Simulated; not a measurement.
# Bi2O9SrTa2, PBE: a self-consistent calculation at fixed positions

Program: an electronic-structure code (development build), plane waves with its own PAW datasets. The cell is strained, with displaced atoms. It was generated, and needn't be a real material.

## Input

Lengths are in Å, energies in eV and positions fractional. Keys for the starting density, mixing and convergence are left out.

```yaml
crystal:
  lattice:
    - [-1.97097867, 1.9033132, 12.49765719]
    - [1.96211749, -2.06343544, 12.52128308]
    - [1.95024893, 2.0427057, -12.52266713]
  atoms:
    - { symbol: Bi, position: [0.20636932, 0.18929157, 0.98802364] }
    - { symbol: Bi, position: [0.806684, 0.79889617, 0.01003858] }
    - { symbol: O, position: [0.48781845, 0.50310868, 0.98944044] }
    - { symbol: O, position: [0.33313967, 0.35159499, 0.98935894] }
    - { symbol: O, position: [0.65743497, 0.6557306, 0.00846539] }
    - { symbol: Sr, position: [0.00593188, 0.99751446, 0.99877889] }
    - { symbol: O, position: [0.7318581, 0.24156122, 0.47703306] }
    - { symbol: O, position: [0.24518828, 0.74562739, 0.48072814] }
    - { symbol: O, position: [0.56275702, 0.06957717, 0.48215141] }
    - { symbol: O, position: [0.08382479, 0.57832076, 0.51824456] }
    - { symbol: O, position: [0.42546766, 0.94077985, 0.51806467] }
    - { symbol: O, position: [0.92892305, 0.41592192, 0.49517335] }
    - { symbol: Ta, position: [0.41554358, 0.42736916, 0.01287236] }
    - { symbol: Ta, position: [0.58523597, 0.58588452, 0.99874077] }
kpoints:
  mp_grid: { grid: [5, 5, 6], shift: [0.0, 0.0, 0.5] }
magnetization:
  spin_polarized: false
scf:
  occupations: { method: fermi_dirac }
  lower_state_search: "off"
hamiltonian:
  pseudopotentials: { kind: paw }
  xc: pbe
basis:
  ecutwfc: 420
```

## Result

- Free energy: -53316.8164 eV per cell, -3808.3440 eV per atom (its zero depends on the PAW datasets)
- Energy extrapolated to zero smearing: -53316.7998 eV per cell
- Valence electrons: 120
- k-points at the start of the run: 75
- Spin: not polarised

Electrons near each atom are the smooth valence density's integral over a sphere (radii in Å: Bi 1.40, O 0.95, Sr 1.40, Ta 1.40). The spheres may overlap, only waves up to 11 Å⁻¹ are summed, and the values aren't ionic charges.

| Atom | Electrons |
|---|---|
| Bi 1 | 12.59 |
| Bi 2 | 12.60 |
| O 3 | 5.73 |
| O 4 | 5.87 |
| O 5 | 5.92 |
| Sr 6 | 8.07 |
| O 7 | 5.69 |
| O 8 | 5.69 |
| O 9 | 5.82 |
| O 10 | 5.80 |
| O 11 | 5.81 |
| O 12 | 5.79 |
| Ta 13 | 12.56 |
| Ta 14 | 12.66 |

Long-wave Fourier components of the smooth valence density, as the integral over the cell of the density times exp(-iG·r), in electrons:

| h k l | d, Å | Re | Im |
|---|---|---|---|
| 1 1 -1 | 12.509 | 1.80 | 0.26 |
| 2 2 -2 | 6.254 | 7.11 | -1.21 |
| 3 3 -3 | 4.170 | -22.6 | -0.58 |
| 0 1 -1 | 3.905 | -14.0 | 1.77 |
| 1 0 0 | 3.890 | -13.3 | -1.74 |
| 1 0 -1 | 3.866 | -14.3 | -0.87 |
| 0 1 0 | 3.865 | -12.3 | 0.70 |
| 1 2 -2 | 3.584 | -1.69 | -0.05 |
| 2 1 -1 | 3.549 | -2.89 | 0.22 |
| 2 1 -2 | 3.543 | -4.34 | 0.65 |
| 1 2 -1 | 3.541 | -4.18 | -0.66 |
| 4 4 -4 | 3.127 | -11.8 | -1.65 |
| 2 3 -3 | 3.118 | 28.4 | -0.52 |
| 3 2 -3 | 3.083 | 27.3 | -1.50 |

This state isn't known to be the ground state.
